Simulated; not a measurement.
# Ga2Ca2O2, PBE: a self-consistent calculation at fixed positions

Program: an electronic-structure code (development build), plane waves with its own PAW datasets. The cell is a known structure type with other elements put in, then strained and with its atoms displaced. It was generated, and needn't be a real material.

## Input

Lengths are in Å, energies in eV and positions fractional. Keys for the starting density, mixing and convergence are left out.

```yaml
crystal:
  lattice:
    - [3.683591, 0.078077, 0.016051]
    - [0.078077, 3.710012, -0.017199]
    - [0.033982, -0.036413, 7.678976]
  atoms:
    - { symbol: Ga, position: [0.065122, 0.498932, 0.07736] }
    - { symbol: Ga, position: [0.495424, 0.011217, 0.910546] }
    - { symbol: Ca, position: [0.975096, 0.488449, 0.662533] }
    - { symbol: Ca, position: [0.497792, 0.961887, 0.349044] }
    - { symbol: O, position: [0.002173, 0.538017, 0.331804] }
    - { symbol: O, position: [0.471549, 0.995956, 0.675046] }
kpoints:
  mp_grid: { grid: [5, 5, 3], shift: [0.0, 0.0, 0.5] }
magnetization:
  spin_polarized: false
scf:
  occupations: { method: fermi_dirac }
  lower_state_search: "off"
hamiltonian:
  pseudopotentials: { kind: paw }
  xc: pbe
basis:
  ecutwfc: 420
```

## Result

- Free energy: -12338.8885 eV per cell, -2056.4814 eV per atom (its zero depends on the PAW datasets)
- Energy extrapolated to zero smearing: -12338.8527 eV per cell
- Valence electrons: 58
- k-points at the start of the run: 38
- Spin: not polarised

Electrons near each atom are the smooth valence density's integral over a sphere (radii in Å: Ga 1.40, Ca 1.40, O 0.95). The spheres may overlap, only waves up to 11 Å⁻¹ are summed, and the values aren't ionic charges.

| Atom | Electrons |
|---|---|
| Ga 1 | 12.09 |
| Ga 2 | 12.39 |
| Ca 3 | 8.48 |
| Ca 4 | 8.48 |
| O 5 | 5.61 |
| O 6 | 5.67 |

Long-wave Fourier components of the smooth valence density, as its integral over the cell times exp(-iG·r), in electrons:

| h k l | d, Å | Re | Im |
|---|---|---|---|
| 0 0 1 | 7.678 | 5.88 | 1.26 |
| 0 0 2 | 3.839 | -0.39 | 1.44 |
| 0 1 0 | 3.707 | -0.07 | 1.66 |
| 1 0 0 | 3.681 | -0.81 | -4.30 |
| 0 1 -1 | 3.351 | -3.32 | -9.69 |
| 1 0 1 | 3.331 | -1.97 | -11.0 |
| 0 1 1 | 3.326 | 2.24 | 5.92 |
| 1 0 -1 | 3.308 | 1.67 | 3.79 |
| 0 1 -2 | 2.680 | 1.01 | -18.0 |
| 1 1 0 | 2.669 | -34.2 | 1.43 |
| 1 0 2 | 2.669 | -2.06 | -18.2 |
| 0 1 2 | 2.654 | -2.51 | 15.7 |
| 1 0 -2 | 2.645 | 2.68 | 14.3 |
| 0 0 3 | 2.559 | 17.7 | -1.53 |

This state isn't known to be the ground state.
